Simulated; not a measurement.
# P2Li6, r2SCAN: a self-consistent calculation at fixed positions

Program: an electronic-structure code (development build), plane waves with its own PAW datasets. The cell is a known structure type with other elements put in, at an estimated volume. It was generated, and needn't be a real material.

## Input

Lengths are in Å, energies in eV and positions fractional. Keys for the starting density, mixing and convergence are left out.

```yaml
crystal:
  lattice:
    - [2.160171, 3.741523, 0.0]
    - [-2.160171, 3.741523, 0.0]
    - [0.0, 0.0, 7.691332]
  atoms:
    - { symbol: P, position: [0.3333, 0.3334, 0.25] }
    - { symbol: P, position: [0.6666, 0.6667, 0.75] }
    - { symbol: Li, position: [0.0, 0.0, 0.25] }
    - { symbol: Li, position: [0.0, 0.0, 0.75] }
    - { symbol: Li, position: [0.3333, 0.3334, 0.597] }
    - { symbol: Li, position: [0.6666, 0.6667, 0.097] }
    - { symbol: Li, position: [0.3333, 0.3334, 0.903] }
    - { symbol: Li, position: [0.6667, 0.6667, 0.403] }
kpoints:
  mp_grid: { grid: [5, 5, 3], shift: [0.0, 0.0, 0.5] }
magnetization:
  spin_polarized: false
scf:
  occupations: { method: fermi_dirac }
  lower_state_search: "off"
hamiltonian:
  pseudopotentials: { kind: paw }
  xc: r2scan
basis:
  ecutwfc: 500
```

## Result

- Free energy: -2755.3549 eV per cell, -344.4194 eV per atom (its zero depends on the PAW datasets)
- Energy extrapolated to zero smearing: -2755.3549 eV per cell
- Valence electrons: 28
- k-points at the start of the run: 38
- Spin: not polarised

Electrons near each atom are the smooth valence density's integral over a sphere (radii in Å: P 1.39, Li 1.40). The spheres may overlap, only waves up to 11 Å⁻¹ are summed, and the values aren't ionic charges.

| Atom | Electrons |
|---|---|
| P 1 | 4.49 |
| P 2 | 4.49 |
| Li 3 | 2.87 |
| Li 4 | 2.87 |
| Li 5 | 2.69 |
| Li 6 | 2.69 |
| Li 7 | 2.69 |
| Li 8 | 2.69 |

Long-wave Fourier components of the smooth valence density, as its integral over the cell times exp(-iG·r), in electrons:

| h k l | d, Å | Re | Im |
|---|---|---|---|
| 0 0 2 | 3.846 | -7.20 | 0.00 |
| 0 1 0 | 3.741 | -2.83 | 0.00 |
| 1 0 0 | 3.741 | -2.83 | 0.00 |
| 1 1 0 | 3.741 | -2.83 | 0.00 |
| 0 1 1 | 3.365 | -0.16 | 0.00 |
| 0 1 -1 | 3.365 | 0.16 | 0.00 |
| 1 0 1 | 3.365 | -0.16 | 0.00 |
| 1 0 -1 | 3.365 | 0.16 | 0.00 |
| 1 1 1 | 3.365 | 0.16 | 0.00 |
| 1 1 -1 | 3.365 | -0.16 | 0.00 |
| 0 1 2 | 2.682 | -3.43 | 0.00 |
| 0 1 -2 | 2.682 | -3.43 | 0.00 |
| 1 0 2 | 2.682 | -3.43 | 0.00 |
| 1 0 -2 | 2.682 | -3.42 | 0.00 |

This state isn't known to be the ground state.
